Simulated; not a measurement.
# Zr2S2Ge2, a composed functional: a self-consistent calculation at fixed positions

Program: an electronic-structure code (development build), plane waves with its own PAW datasets. The cell is strained, with displaced atoms. It was generated, and needn't be a real material.

## Input

Lengths are in Å, energies in eV and positions fractional. Keys for the starting density, mixing and convergence are left out.

```yaml
crystal:
  lattice:
    - [3.636612, 0.00035, -0.005876]
    - [0.00035, 3.637707, 0.002739]
    - [-0.012995, 0.006058, 8.033754]
  atoms:
    - { symbol: Zr, position: [0.029623, 0.479981, 0.255441] }
    - { symbol: Zr, position: [0.462285, 0.950715, 0.732904] }
    - { symbol: S, position: [0.980775, 0.478233, 0.563328] }
    - { symbol: S, position: [0.46919, 0.992235, 0.342498] }
    - { symbol: Ge, position: [0.954169, 0.976122, 0.98518] }
    - { symbol: Ge, position: [0.567584, 0.514182, 0.003046] }
kpoints:
  mp_grid: { grid: [3, 3, 2], shift: [0, 0, 0] }
magnetization:
  spin_polarized: false
scf:
  occupations: { method: fermi_dirac, width: 0.0167 }
hamiltonian:
  pseudopotentials: { kind: paw }
  xc: { exchange: pbesol, correlation: pbesol, exx: { coeff: 0.119 } }
basis:
  ecutwfc: 420
```

## Result

The hybrid ran on the mesh above. Its free energy and density were then corrected to a 5×5×3 mesh, by adding the change that a PBEsol run showed between the two meshes.

- Free energy: -18574.1044 eV per cell, -3095.6841 eV per atom (its zero depends on the PAW datasets)
- Valence electrons: 64
- k-points at the start of the run: 10
- Spin: not polarised

Electrons near each atom are the smooth valence density's integral over a sphere (radii in Å: Zr 1.40, S 1.32, Ge 1.40). The spheres may overlap, only waves up to 11 Å⁻¹ are summed, and the values aren't ionic charges.

| Atom | Electrons |
|---|---|
| Zr 1 | 10.20 |
| Zr 2 | 9.88 |
| S 3 | 5.37 |
| S 4 | 5.46 |
| Ge 5 | 13.49 |
| Ge 6 | 13.49 |

Long-wave Fourier components of the smooth valence density, as its integral over the cell times exp(-iG·r), in electrons:

| h k l | d, Å | Re | Im |
|---|---|---|---|
| 0 0 1 | 8.034 | 16.9 | -1.50 |
| 0 0 2 | 4.017 | 7.95 | 1.31 |
| 0 1 0 | 3.638 | -0.40 | 3.54 |
| 1 0 0 | 3.637 | 0.67 | 4.17 |
| 1 0 -1 | 3.317 | 0.30 | 15.3 |
| 0 1 1 | 3.316 | -2.09 | 12.6 |
| 0 1 -1 | 3.312 | 3.24 | -7.49 |
| 1 0 1 | 3.309 | -0.81 | -0.61 |
| 1 0 -2 | 2.700 | 2.38 | 8.98 |
| 0 1 2 | 2.698 | -2.38 | 5.25 |
| 0 1 -2 | 2.694 | -2.03 | -3.17 |
| 1 0 2 | 2.692 | 2.50 | 8.58 |
| 0 0 3 | 2.678 | 20.8 | 3.84 |
| 1 1 0 | 2.572 | 3.08 | -3.75 |

This state isn't known to be the ground state.
